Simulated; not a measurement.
# Ga2Ag2, PBE: a self-consistent calculation at fixed positions

Program: an electronic-structure code (development build), plane waves with its own PAW datasets. The cell is a slab in vacuum. It was generated, and needn't be a real material.

## Input

Lengths are in Å, energies in eV and positions fractional. Keys for the starting density, mixing and convergence are left out.

```yaml
crystal:
  lattice:
    - [3.157313, 0.0, 0.0]
    - [0.261138, -4.570442, 0.0]
    - [0.0, 0.0, 13.158424]
  atoms:
    - { symbol: Ga, position: [0.468172, 0.716078, 0.091488] }
    - { symbol: Ga, position: [0.462876, 0.267703, 0.247277] }
    - { symbol: Ag, position: [0.910161, 0.220482, 0.043422] }
    - { symbol: Ag, position: [0.966664, 0.764987, 0.242707] }
kpoints:
  mp_grid: { grid: [6, 4, 1], shift: [0.0, 0.0, 0.0] }
magnetization:
  spin_polarized: false
scf:
  occupations: { method: fermi_dirac }
  lower_state_search: "off"
hamiltonian:
  pseudopotentials: { kind: paw }
  xc: pbe
basis:
  ecutwfc: 420
```

## Result

- Free energy: -22745.9338 eV per cell, -5686.4834 eV per atom (its zero depends on the PAW datasets)
- Energy extrapolated to zero smearing: -22745.9083 eV per cell
- Valence electrons: 64
- k-points at the start of the run: 14
- Spin: not polarised

Electrons near each atom are the smooth valence density's integral over a sphere (radii in Å: Ga 1.40, Ag 1.40). The spheres may overlap, only waves up to 11 Å⁻¹ are summed, and the values aren't ionic charges.

| Atom | Electrons |
|---|---|
| Ga 1 | 11.96 |
| Ga 2 | 11.81 |
| Ag 3 | 17.95 |
| Ag 4 | 18.14 |

Long-wave Fourier components of the smooth valence density, as its integral over the cell times exp(-iG·r), in electrons:

| h k l | d, Å | Re | Im |
|---|---|---|---|
| 0 0 1 | 13.158 | 29.6 | -43.1 |
| 0 0 2 | 6.579 | -9.41 | -21.8 |
| 0 1 0 | 4.570 | 0.88 | 0.04 |
| 0 0 3 | 4.386 | 6.22 | 4.12 |
| 0 1 1 | 4.317 | 7.16 | -5.10 |
| 0 1 -1 | 4.317 | -5.40 | -5.47 |
| 0 1 2 | 3.754 | 3.75 | -11.9 |
| 0 1 -2 | 3.754 | -1.42 | -12.9 |
| 0 0 4 | 3.290 | 22.5 | -15.9 |
| 0 1 3 | 3.165 | -2.28 | -11.2 |
| 0 1 -3 | 3.165 | 5.95 | -11.9 |
| 1 0 0 | 3.152 | 5.63 | 5.71 |
| 1 0 1 | 3.065 | 4.71 | 3.50 |
| 1 0 -1 | 3.065 | 1.89 | 6.84 |

This state isn't known to be the ground state.
